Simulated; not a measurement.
# F12Ag3Cs4, r2SCAN: a self-consistent calculation at fixed positions

Program: an electronic-structure code (development build), plane waves with its own PAW datasets. The cell is a crystal's, with a point defect. It was generated, and needn't be a real material.

## Input

Lengths are in Å, energies in eV and positions fractional. Keys for the starting density, mixing and convergence are left out.

```yaml
crystal:
  lattice:
    - [0.136502, 6.457498, 8.6619]
    - [3.140735, -3.192101, 4.35502]
    - [3.28029, 3.33013, -4.356182]
  atoms:
    - { symbol: F, position: [0.356936, 0.871413, 0.595579] }
    - { symbol: F, position: [0.86045, 0.378609, 0.09883] }
    - { symbol: F, position: [0.111154, 0.149573, 0.373995] }
    - { symbol: F, position: [0.627334, 0.648268, 0.905604] }
    - { symbol: F, position: [0.135018, 0.631679, 0.904131] }
    - { symbol: F, position: [0.628352, 0.153415, 0.418975] }
    - { symbol: F, position: [0.394784, 0.349792, 0.116518] }
    - { symbol: F, position: [0.888213, 0.828587, 0.60085] }
    - { symbol: Ag, position: [0.242098, 0.740622, 0.229223] }
    - { symbol: Ag, position: [0.994987, 0.500464, 0.491994] }
    - { symbol: Ag, position: [0.503458, 0.985753, 0.99417] }
    - { symbol: Cs, position: [0.127306, 0.121769, 0.888291] }
    - { symbol: Cs, position: [0.624234, 0.630142, 0.391723] }
    - { symbol: Cs, position: [0.383936, 0.38374, 0.629863] }
    - { symbol: Cs, position: [0.86766, 0.860633, 0.101516] }
    - { symbol: F, position: [0.378879, 0.858599, 0.112325] }
    - { symbol: F, position: [0.876656, 0.382784, 0.641316] }
    - { symbol: F, position: [0.13035, 0.616186, 0.357723] }
    - { symbol: F, position: [0.62955, 0.131776, 0.866517] }
kpoints:
  mp_grid: { grid: [2, 4, 3], shift: [0.0, 0.5, 0.0] }
magnetization:
  spin_polarized: false
scf:
  occupations: { method: fermi_dirac }
  lower_state_search: "off"
hamiltonian:
  pseudopotentials: { kind: paw }
  xc: r2scan
total_charge: -2
basis:
  ecutwfc: 500
```

## Result

- Free energy: -55266.8431 eV per cell, -2908.7812 eV per atom (its zero depends on the PAW datasets)
- Energy extrapolated to zero smearing: -55266.7351 eV per cell
- Valence electrons: 179
- k-points at the start of the run: 12
- Spin: not polarised

Electrons near each atom are the smooth valence density's integral over a sphere (radii in Å: F 0.96, Ag 1.40, Cs 1.40). The spheres may overlap, only waves up to 11 Å⁻¹ are summed, and the values aren't ionic charges.

| Atom | Electrons |
|---|---|
| F 1 | 6.69 |
| F 2 | 6.66 |
| F 3 | 6.71 |
| F 4 | 6.68 |
| F 5 | 6.73 |
| F 6 | 6.66 |
| F 7 | 6.70 |
| F 8 | 6.71 |
| Ag 9 | 18.09 |
| Ag 10 | 18.09 |
| Ag 11 | 17.97 |
| Cs 12 | 6.72 |
| Cs 13 | 6.72 |
| Cs 14 | 6.72 |
| Cs 15 | 6.72 |
| F 16 | 6.71 |
| F 17 | 6.65 |
| F 18 | 6.72 |
| F 19 | 6.64 |

Long-wave Fourier components of the smooth valence density, as its integral over the cell times exp(-iG·r), in electrons:

| h k l | d, Å | Re | Im |
|---|---|---|---|
| 1 0 0 | 10.356 | 0.27 | -15.9 |
| 0 0 1 | 5.551 | 3.97 | -16.1 |
| 0 1 0 | 5.383 | -4.33 | 18.7 |
| 1 1 -1 | 5.303 | 0.61 | 14.3 |
| 0 1 -1 | 5.215 | 14.6 | 1.33 |
| 2 0 0 | 5.178 | 15.6 | -1.74 |
| 1 0 -1 | 5.161 | -13.8 | 0.36 |
| 1 1 0 | 5.161 | -15.6 | -0.02 |
| 1 0 1 | 4.662 | -51.2 | -4.27 |
| 1 -1 0 | 4.467 | -51.7 | -1.80 |
| 2 1 -1 | 4.343 | 50.9 | 2.06 |
| 1 -1 1 | 4.203 | 0.06 | 16.4 |
| 2 1 0 | 4.109 | -0.31 | -18.5 |
| 2 0 -1 | 4.040 | -0.51 | -14.6 |

This state isn't known to be the ground state.
